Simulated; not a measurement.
# Si7Zr4, r2SCAN: a self-consistent calculation at fixed positions

Program: an electronic-structure code (development build), plane waves with its own PAW datasets. The cell is a crystal's, with a point defect. It was generated, and needn't be a real material.

## Input

Lengths are in Å, energies in eV and positions fractional. Keys for the starting density, mixing and convergence are left out.

```yaml
crystal:
  lattice:
    - [3.529842, -0.047616, 0.028125]
    - [1.831714, -7.469221, -3.68974]
    - [-0.055734, -0.053389, -7.300485]
  atoms:
    - { symbol: Si, position: [0.364602, 0.098458, 0.327323] }
    - { symbol: Si, position: [0.441621, 0.085723, 0.839686] }
    - { symbol: Si, position: [0.501756, 0.883497, 0.157591] }
    - { symbol: Si, position: [0.56986, 0.95853, 0.646717] }
    - { symbol: Zr, position: [0.153494, 0.760928, 0.511204] }
    - { symbol: Zr, position: [0.126853, 0.784637, 0.973012] }
    - { symbol: Zr, position: [0.917631, 0.194852, 0.005421] }
    - { symbol: Zr, position: [0.873319, 0.215199, 0.516935] }
    - { symbol: Si, position: [0.780382, 0.523807, 0.121213] }
    - { symbol: Si, position: [0.288696, 0.526465, 0.355456] }
    - { symbol: Si, position: [0.182391, 0.505833, 0.881187] }
kpoints:
  mp_grid: { grid: [5, 3, 3], shift: [0.5, 0.0, 0.0] }
magnetization:
  spin_polarized: false
scf:
  occupations: { method: gaussian, width: 0.0661 }
  lower_state_search: "off"
hamiltonian:
  pseudopotentials: { kind: paw }
  xc: r2scan
basis:
  ecutwfc: 500
```

## Result

- Free energy: -21255.4326 eV per cell, -1932.3121 eV per atom (its zero depends on the PAW datasets)
- Energy extrapolated to zero smearing: -21255.4264 eV per cell
- Valence electrons: 76
- k-points at the start of the run: 23
- Spin: not polarised

Electrons near each atom are the smooth valence density's integral over a sphere (radii in Å: Si 1.40, Zr 1.40). The spheres may overlap, only waves up to 11 Å⁻¹ are summed, and the values aren't ionic charges.

| Atom | Electrons |
|---|---|
| Si 1 | 3.83 |
| Si 2 | 4.23 |
| Si 3 | 3.85 |
| Si 4 | 4.19 |
| Zr 5 | 10.05 |
| Zr 6 | 10.52 |
| Zr 7 | 10.26 |
| Zr 8 | 10.31 |
| Si 9 | 3.70 |
| Si 10 | 3.49 |
| Si 11 | 3.46 |

Long-wave Fourier components of the smooth valence density, as its integral over the cell times exp(-iG·r), in electrons:

| h k l | d, Å | Re | Im |
|---|---|---|---|
| 0 1 0 | 7.416 | 10.1 | 1.21 |
| 0 1 1 | 6.588 | -0.34 | 4.24 |
| 0 0 1 | 6.511 | 2.63 | 0.48 |
| 0 2 1 | 4.122 | 2.07 | -1.49 |
| 0 1 -1 | 4.066 | 0.56 | -1.72 |
| 0 2 0 | 3.708 | -18.0 | -5.69 |
| 0 1 2 | 3.650 | 3.58 | -1.52 |
| 1 1 0 | 3.453 | 16.6 | -0.33 |
| 1 0 0 | 3.413 | 14.7 | -4.84 |
| 0 2 2 | 3.294 | -21.3 | -1.38 |
| 0 0 2 | 3.256 | 23.0 | 0.51 |
| 1 0 -1 | 3.197 | 1.90 | -1.64 |
| 1 1 1 | 3.157 | -4.15 | -0.80 |
| 1 1 -1 | 2.954 | 1.04 | -2.52 |

This state isn't known to be the ground state.
